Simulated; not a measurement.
# ReF6K, revPBE: a self-consistent calculation at fixed positions

Program: an electronic-structure code (development build), plane waves with its own PAW datasets. The cell is a known structure type with other elements put in, at an estimated volume. It was generated, and needn't be a real material.

## Input

Lengths are in Å, energies in eV and positions fractional. Keys for the starting density, mixing and convergence are left out.

```yaml
crystal:
  lattice:
    - [5.01244103, 0.0, 0.0]
    - [-0.62648949, 4.97313243, 0.0]
    - [-0.62648949, -0.71035887, 4.92214498]
  atoms:
    - { symbol: Re, position: [0.0, 0.0, 0.0] }
    - { symbol: F, position: [0.717, 0.789, 0.103] }
    - { symbol: F, position: [0.103, 0.717, 0.789] }
    - { symbol: F, position: [0.789, 0.103, 0.717] }
    - { symbol: F, position: [0.283, 0.211, 0.897] }
    - { symbol: F, position: [0.897, 0.283, 0.211] }
    - { symbol: F, position: [0.211, 0.897, 0.283] }
    - { symbol: K, position: [0.5, 0.5, 0.5] }
kpoints:
  mp_grid: { grid: [4, 4, 4], shift: [0.0, 0.0, 0.0] }
magnetization:
  spin_polarized: false
scf:
  occupations: { method: tetrahedron }
  lower_state_search: "off"
hamiltonian:
  pseudopotentials: { kind: paw }
  xc: revpbe
basis:
  ecutwfc: 420
```

## Result

- Free energy: -17278.6265 eV per cell, -2159.8283 eV per atom (its zero depends on the PAW datasets)
- Valence electrons: 66
- k-points at the start of the run: 14
- Spin: not polarised

Electrons near each atom are the smooth valence density's integral over a sphere (radii in Å: Re 1.40, F 0.96, K 1.40). The spheres may overlap, only waves up to 11 Å⁻¹ are summed, and the values aren't ionic charges.

| Atom | Electrons |
|---|---|
| Re 1 | 15.48 |
| F 2 | 6.79 |
| F 3 | 6.79 |
| F 4 | 6.79 |
| F 5 | 6.79 |
| F 6 | 6.79 |
| F 7 | 6.79 |
| K 8 | 7.79 |

Long-wave Fourier components of the smooth valence density, as its integral over the cell times exp(-iG·r), in electrons:

| h k l | d, Å | Re | Im |
|---|---|---|---|
| 0 1 0 | 4.922 | 15.2 | 0.00 |
| 0 0 1 | 4.922 | 15.2 | 0.00 |
| 1 0 0 | 4.922 | 15.2 | 0.00 |
| 0 1 -1 | 3.759 | 12.7 | 0.00 |
| 1 -1 0 | 3.759 | 12.7 | 0.00 |
| 1 0 -1 | 3.759 | 12.7 | 0.00 |
| 1 1 0 | 3.256 | 16.3 | 0.00 |
| 0 1 1 | 3.256 | 16.3 | 0.00 |
| 1 0 1 | 3.256 | 16.3 | 0.00 |
| 1 1 -1 | 2.988 | 9.68 | 0.00 |
| 1 -1 1 | 2.988 | 9.68 | 0.00 |
| 1 -1 -1 | 2.988 | 9.68 | 0.00 |
| 1 1 1 | 2.506 | -20.4 | 0.00 |
| 0 2 0 | 2.461 | -4.22 | 0.00 |

This state isn't known to be the ground state.
